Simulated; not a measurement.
# Mo2Cl6, PBE: a self-consistent calculation at fixed positions

Program: an electronic-structure code (development build), plane waves with its own PAW datasets. The cell matches entry 5910110 of the Crystallography Open Database, at 0.964 times its volume per atom.

## Input

Lengths are in Å, energies in eV and positions fractional. Keys for the starting density, mixing and convergence are left out.

```yaml
crystal:
  lattice:
    - [3.00865224, 4.81275707, 0.0]
    - [3.00865224, -4.81275707, 0.0]
    - [4.08040805, 0.0, -5.91489573]
  atoms:
    - { symbol: Mo, position: [0.1417, 0.8583, 0.0], spin: 2.0 }
    - { symbol: Mo, position: [0.8583, 0.1417, 0.0], spin: 2.0 }
    - { symbol: Cl, position: [0.672, 0.332, 0.777] }
    - { symbol: Cl, position: [0.668, 0.328, 0.223] }
    - { symbol: Cl, position: [0.328, 0.668, 0.223] }
    - { symbol: Cl, position: [0.332, 0.672, 0.777] }
    - { symbol: Cl, position: [0.008, 0.008, 0.726] }
    - { symbol: Cl, position: [0.992, 0.992, 0.274] }
kpoints:
  mp_grid: { grid: [4, 4, 3], shift: [0.0, 0.0, 0.5] }
magnetization:
  spin_polarized: true
scf:
  occupations: { method: fermi_dirac }
hamiltonian:
  pseudopotentials: { kind: paw }
  xc: pbe
basis:
  ecutwfc: 420
```

## Result

- Free energy: -16395.7754 eV per cell, -2049.4719 eV per atom (its zero depends on the PAW datasets)
- Energy extrapolated to zero smearing: -16395.7735 eV per cell
- Valence electrons: 70
- k-points at the start of the run: 26 (the crystal's symmetry wasn't imposed)
- Spin: collinear
- Total spin moment of the cell: about 0.0 μB

Electrons near each atom are the smooth valence density's integral over a sphere (radii in Å: Mo 1.40, Cl 1.28). The spheres may overlap, only waves up to 11 Å⁻¹ are summed, and the values aren't ionic charges. The spin moments are the program's own, from other spheres that don't overlap.

| Atom | Electrons | Spin moment, μB |
|---|---|---|
| Mo 1 | 12.68 | 1.17 |
| Mo 2 | 12.68 | -1.17 |
| Cl 3 | 6.28 | 0.01 |
| Cl 4 | 6.28 | 0.01 |
| Cl 5 | 6.28 | -0.01 |
| Cl 6 | 6.28 | -0.01 |
| Cl 7 | 6.31 | 0.00 |
| Cl 8 | 6.31 | 0.00 |

Long-wave Fourier components of the smooth valence density, as its integral over the cell times exp(-iG·r), in electrons:

| h k l | d, Å | Re | Im |
|---|---|---|---|
| 0 0 1 | 5.915 | 25.5 | 0.00 |
| 0 1 1 | 4.916 | 10.7 | 0.00 |
| 1 0 1 | 4.916 | 10.7 | 0.00 |
| 1 -1 0 | 4.813 | -5.18 | 0.00 |
| 0 1 0 | 4.404 | 13.2 | 0.00 |
| 1 0 0 | 4.404 | 13.2 | 0.00 |
| 1 -1 1 | 3.733 | -6.59 | 0.00 |
| 1 -1 -1 | 3.733 | -6.59 | 0.00 |
| 0 1 2 | 3.364 | 10.1 | 0.00 |
| 1 0 2 | 3.364 | 10.1 | 0.00 |
| 1 1 1 | 2.960 | 17.5 | 0.00 |
| 0 0 2 | 2.957 | -4.17 | 0.00 |
| 0 1 -1 | 2.900 | 7.05 | 0.00 |
| 1 0 -1 | 2.900 | 7.05 | 0.00 |

This state isn't known to be the ground state.
